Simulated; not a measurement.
# Mg2H4, PBE: a self-consistent calculation at fixed positions

Program: an electronic-structure code (development build), plane waves with its own PAW datasets. The cell is a slab in vacuum. It was generated, and needn't be a real material.

## Input

Lengths are in Å, energies in eV and positions fractional. Keys for the starting density, mixing and convergence are left out.

```yaml
crystal:
  lattice:
    - [4.560501, 0.0, 0.0]
    - [0.002045, -4.552401, 0.0]
    - [0.0, 0.0, 11.37425]
  atoms:
    - { symbol: Mg, position: [0.996372, 0.987806, 0.193681] }
    - { symbol: Mg, position: [0.516731, 0.501686, 0.065754] }
    - { symbol: H, position: [0.299182, 0.301136, 0.197218] }
    - { symbol: H, position: [0.794345, 0.190992, 0.066416] }
    - { symbol: H, position: [0.696163, 0.691757, 0.2035] }
    - { symbol: H, position: [0.190275, 0.810208, 0.065844] }
kpoints:
  mp_grid: { grid: [4, 4, 1], shift: [0.0, 0.0, 0.0] }
magnetization:
  spin_polarized: false
scf:
  occupations: { method: fermi_dirac }
  lower_state_search: "off"
hamiltonian:
  pseudopotentials: { kind: paw }
  xc: pbe
basis:
  ecutwfc: 420
```

## Result

- Free energy: -3909.8294 eV per cell, -651.6382 eV per atom (its zero depends on the PAW datasets)
- Energy extrapolated to zero smearing: -3909.8294 eV per cell
- Valence electrons: 24
- k-points at the start of the run: 10
- Spin: not polarised

Electrons near each atom are the smooth valence density's integral over a sphere (radii in Å: Mg 1.40, H 0.66). The spheres may overlap, only waves up to 11 Å⁻¹ are summed, and the values aren't ionic charges.

| Atom | Electrons |
|---|---|
| Mg 1 | 8.86 |
| Mg 2 | 8.80 |
| H 3 | 0.63 |
| H 4 | 0.65 |
| H 5 | 0.65 |
| H 6 | 0.64 |

Long-wave Fourier components of the smooth valence density, as its integral over the cell times exp(-iG·r), in electrons:

| h k l | d, Å | Re | Im |
|---|---|---|---|
| 0 0 1 | 11.374 | 14.6 | -15.7 |
| 0 0 2 | 5.687 | -1.01 | -14.9 |
| 1 0 0 | 4.561 | 0.06 | 1.04 |
| 0 1 0 | 4.552 | 0.05 | 0.67 |
| 1 0 1 | 4.233 | -3.45 | -3.03 |
| 1 0 -1 | 4.233 | -4.49 | 4.64 |
| 0 1 1 | 4.226 | -3.36 | -3.55 |
| 0 1 -1 | 4.226 | -4.54 | 4.03 |
| 0 0 3 | 3.791 | -5.29 | -4.34 |
| 1 0 2 | 3.558 | -9.16 | 0.89 |
| 1 0 -2 | 3.558 | -10.5 | -0.13 |
| 0 1 2 | 3.554 | -9.38 | 0.10 |
| 0 1 -2 | 3.554 | -10.1 | -0.94 |
| 1 1 0 | 3.223 | 14.6 | -0.10 |

This state isn't known to be the ground state.
